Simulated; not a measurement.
# Au4Cd4, PBE: a self-consistent calculation at fixed positions

Program: an electronic-structure code (development build), plane waves with its own PAW datasets. The cell is a known structure type with other elements put in, at an estimated volume. It was generated, and needn't be a real material.

## Input

Lengths are in Å, energies in eV and positions fractional. Keys for the starting density, mixing and convergence are left out.

```yaml
crystal:
  lattice:
    - [3.858579, 0.0, 0.0]
    - [0.0, 3.858579, 0.0]
    - [0.0, 0.0, 12.178918]
  atoms:
    - { symbol: Au, position: [0.0, 0.0, 0.0] }
    - { symbol: Au, position: [0.5, 0.0, 0.5] }
    - { symbol: Au, position: [0.5, 0.5, 0.0] }
    - { symbol: Au, position: [0.0, 0.5, 0.5] }
    - { symbol: Cd, position: [0.25, 0.25, 0.153] }
    - { symbol: Cd, position: [0.25, 0.25, 0.653] }
    - { symbol: Cd, position: [0.75, 0.75, 0.347] }
    - { symbol: Cd, position: [0.75, 0.75, 0.847] }
kpoints:
  mp_grid: { grid: [5, 5, 2], shift: [0.5, 0.5, 0.0] }
magnetization:
  spin_polarized: false
scf:
  occupations: { method: fermi_dirac }
  lower_state_search: "off"
hamiltonian:
  pseudopotentials: { kind: paw }
  xc: pbe
basis:
  ecutwfc: 420
```

## Result

- Free energy: -85606.9864 eV per cell, -10700.8733 eV per atom (its zero depends on the PAW datasets)
- Energy extrapolated to zero smearing: -85606.9501 eV per cell
- Valence electrons: 156
- k-points at the start of the run: 12
- Spin: not polarised

Electrons near each atom are the smooth valence density's integral over a sphere (radii in Å: Au 1.40, Cd 1.40). The spheres may overlap, only waves up to 11 Å⁻¹ are summed, and the values aren't ionic charges.

| Atom | Electrons |
|---|---|
| Au 1 | 18.27 |
| Au 2 | 18.27 |
| Au 3 | 18.27 |
| Au 4 | 18.27 |
| Cd 5 | 19.11 |
| Cd 6 | 19.11 |
| Cd 7 | 19.11 |
| Cd 8 | 19.11 |

Long-wave Fourier components of the smooth valence density, as its integral over the cell times exp(-iG·r), in electrons:

| h k l | d, Å | Re | Im |
|---|---|---|---|
| 0 0 2 | 6.090 | 42.3 | 0.00 |
| 0 1 2 | 3.259 | -53.1 | 0.00 |
| 0 1 -2 | 3.259 | 53.1 | 0.00 |
| 1 0 2 | 3.259 | -53.1 | 0.00 |
| 1 0 -2 | 3.259 | 53.1 | 0.00 |
| 0 0 4 | 3.045 | 5.86 | 0.00 |
| 1 1 0 | 2.728 | -50.2 | 0.00 |
| 1 -1 0 | 2.728 | 50.2 | 0.00 |
| 1 1 1 | 2.662 | 41.6 | 0.00 |
| 1 1 -1 | 2.662 | 41.6 | 0.00 |
| 1 -1 1 | 2.662 | 41.6 | 0.00 |
| 1 -1 -1 | 2.662 | 41.6 | 0.00 |
| 1 1 2 | 2.490 | 16.0 | 0.00 |
| 1 1 -2 | 2.490 | 16.0 | 0.00 |

This state isn't known to be the ground state.
